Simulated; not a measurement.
# Sc4, a composed functional: a self-consistent calculation at fixed positions

Program: an electronic-structure code (development build), plane waves with its own PAW datasets. The cell is strained, with displaced atoms. It was generated, and needn't be a real material.

## Input

Lengths are in Å, energies in eV and positions fractional. Keys for the starting density, mixing and convergence are left out.

```yaml
crystal:
  lattice:
    - [-2.259772, 4.511477, 2.261601]
    - [2.311361, -2.272658, 4.608629]
    - [2.286449, 2.264811, 0.008533]
  atoms:
    - { symbol: Sc, position: [0.008445, 0.005096, 0.006773] }
    - { symbol: Sc, position: [0.003012, 0.500637, 0.496402] }
    - { symbol: Sc, position: [0.510878, 0.749538, 0.763445] }
    - { symbol: Sc, position: [0.498281, 0.251852, 0.260703] }
kpoints:
  mp_grid: { grid: [4, 3, 6], shift: [0.5, 0.5, 0.0] }
magnetization:
  spin_polarized: false
scf:
  occupations: { method: fermi_dirac }
  lower_state_search: "off"
hamiltonian:
  pseudopotentials: { kind: paw }
  xc: { exchange: pbe, correlation: lyp }
basis:
  ecutwfc: 420
```

## Result

- Free energy: -8546.5711 eV per cell, -2136.6428 eV per atom (its zero depends on the PAW datasets)
- Energy extrapolated to zero smearing: -8546.4527 eV per cell
- Valence electrons: 44
- k-points at the start of the run: 36
- Spin: not polarised

Electrons near each atom are the smooth valence density's integral over a sphere (radii in Å: Sc 1.40). The spheres may overlap, only waves up to 11 Å⁻¹ are summed, and the values aren't ionic charges.

| Atom | Electrons |
|---|---|
| Sc 1 | 9.57 |
| Sc 2 | 9.56 |
| Sc 3 | 9.56 |
| Sc 4 | 9.57 |

Long-wave Fourier components of the smooth valence density, as its integral over the cell times exp(-iG·r), in electrons:

| h k l | d, Å | Re | Im |
|---|---|---|---|
| 0 1 0 | 5.550 | -0.14 | -0.26 |
| 1 0 0 | 5.221 | 0.01 | -0.13 |
| 1 -1 0 | 4.179 | 0.76 | -0.07 |
| 1 1 0 | 3.513 | -0.48 | -0.43 |
| 0 0 1 | 3.079 | 0.10 | -0.42 |
| 1 0 1 | 3.071 | -0.65 | -0.57 |
| 0 2 0 | 2.775 | -0.01 | -0.32 |
| 0 1 1 | 2.763 | 0.02 | 0.61 |
| 1 -1 1 | 2.737 | 0.06 | 0.82 |
| 1 -2 0 | 2.647 | 22.4 | -0.22 |
| 1 1 1 | 2.640 | 22.3 | -1.93 |
| 0 1 -1 | 2.628 | 22.3 | 0.71 |
| 2 0 0 | 2.611 | 22.1 | -1.43 |
| 2 -1 0 | 2.536 | -0.92 | -0.17 |

This state isn't known to be the ground state.
